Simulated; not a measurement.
# Mn2Br6Rb2, r2SCAN: a self-consistent calculation at fixed positions

Program: an electronic-structure code (development build), plane waves with its own PAW datasets. The cell is a known structure type with other elements put in, at an estimated volume. It was generated, and needn't be a real material.

## Input

Lengths are in Å, energies in eV and positions fractional. Keys for the starting density, mixing and convergence are left out.

```yaml
crystal:
  lattice:
    - [0.0, 5.34515544, 5.34515544]
    - [5.34515544, 0.0, 5.34515544]
    - [5.34515544, 5.34515544, 0.0]
  atoms:
    - { symbol: Mn, position: [0.0, 0.0, 0.0], spin: 5.0 }
    - { symbol: Mn, position: [0.5, 0.5, 0.5], spin: -5.0 }
    - { symbol: Br, position: [0.75, 0.25, 0.25] }
    - { symbol: Br, position: [0.25, 0.75, 0.75] }
    - { symbol: Br, position: [0.25, 0.75, 0.25] }
    - { symbol: Br, position: [0.75, 0.25, 0.75] }
    - { symbol: Br, position: [0.25, 0.25, 0.75] }
    - { symbol: Br, position: [0.75, 0.75, 0.25] }
    - { symbol: Rb, position: [0.25, 0.25, 0.25] }
    - { symbol: Rb, position: [0.75, 0.75, 0.75] }
kpoints:
  mp_grid: { grid: [3, 3, 3], shift: [0.0, 0.0, 0.0] }
magnetization:
  spin_polarized: true
scf:
  occupations: { method: gaussian, width: 0.02 }
hamiltonian:
  pseudopotentials: { kind: paw }
  xc: r2scan
basis:
  ecutwfc: 500
```

## Result

- Free energy: -31136.6486 eV per cell, -3113.6649 eV per atom (its zero depends on the PAW datasets)
- Energy extrapolated to zero smearing: -31136.6486 eV per cell
- Valence electrons: 90
- k-points at the start of the run: 4
- Spin: collinear
- Total spin moment of the cell: about 0.0 μB

Electrons near each atom are the smooth valence density's integral over a sphere (radii in Å: Mn 1.40, Br 1.40, Rb 1.40). The spheres may overlap, only waves up to 11 Å⁻¹ are summed, and the values aren't ionic charges. The spin moments are the program's own, from other spheres that don't overlap.

| Atom | Electrons | Spin moment, μB |
|---|---|---|
| Mn 1 | 13.78 | 4.45 |
| Mn 2 | 13.78 | -4.45 |
| Br 3 | 6.16 | 0.00 |
| Br 4 | 6.16 | 0.00 |
| Br 5 | 6.16 | 0.00 |
| Br 6 | 6.16 | 0.00 |
| Br 7 | 6.16 | 0.00 |
| Br 8 | 6.16 | 0.00 |
| Rb 9 | 7.44 | 0.00 |
| Rb 10 | 7.44 | 0.00 |

Long-wave Fourier components of the smooth valence density, as its integral over the cell times exp(-iG·r), in electrons:

| h k l | d, Å | Re | Im |
|---|---|---|---|
| 0 1 1 | 5.345 | 23.1 | 0.00 |
| 1 0 1 | 5.345 | 23.1 | 0.00 |
| 1 1 0 | 5.345 | 23.1 | 0.00 |
| 0 1 -1 | 3.780 | 25.3 | 0.00 |
| 1 0 -1 | 3.780 | 25.3 | 0.00 |
| 1 1 2 | 3.780 | 25.3 | 0.00 |
| 1 2 1 | 3.780 | 25.3 | 0.00 |
| 1 -1 0 | 3.780 | 25.3 | 0.00 |
| 2 1 1 | 3.780 | 25.3 | 0.00 |
| 0 0 2 | 3.086 | -5.98 | 0.00 |
| 0 2 0 | 3.086 | -5.98 | 0.00 |
| 2 0 0 | 3.086 | -5.98 | 0.00 |
| 2 2 2 | 3.086 | -5.98 | 0.00 |
| 0 2 2 | 2.673 | 39.7 | 0.00 |

This state isn't known to be the ground state.
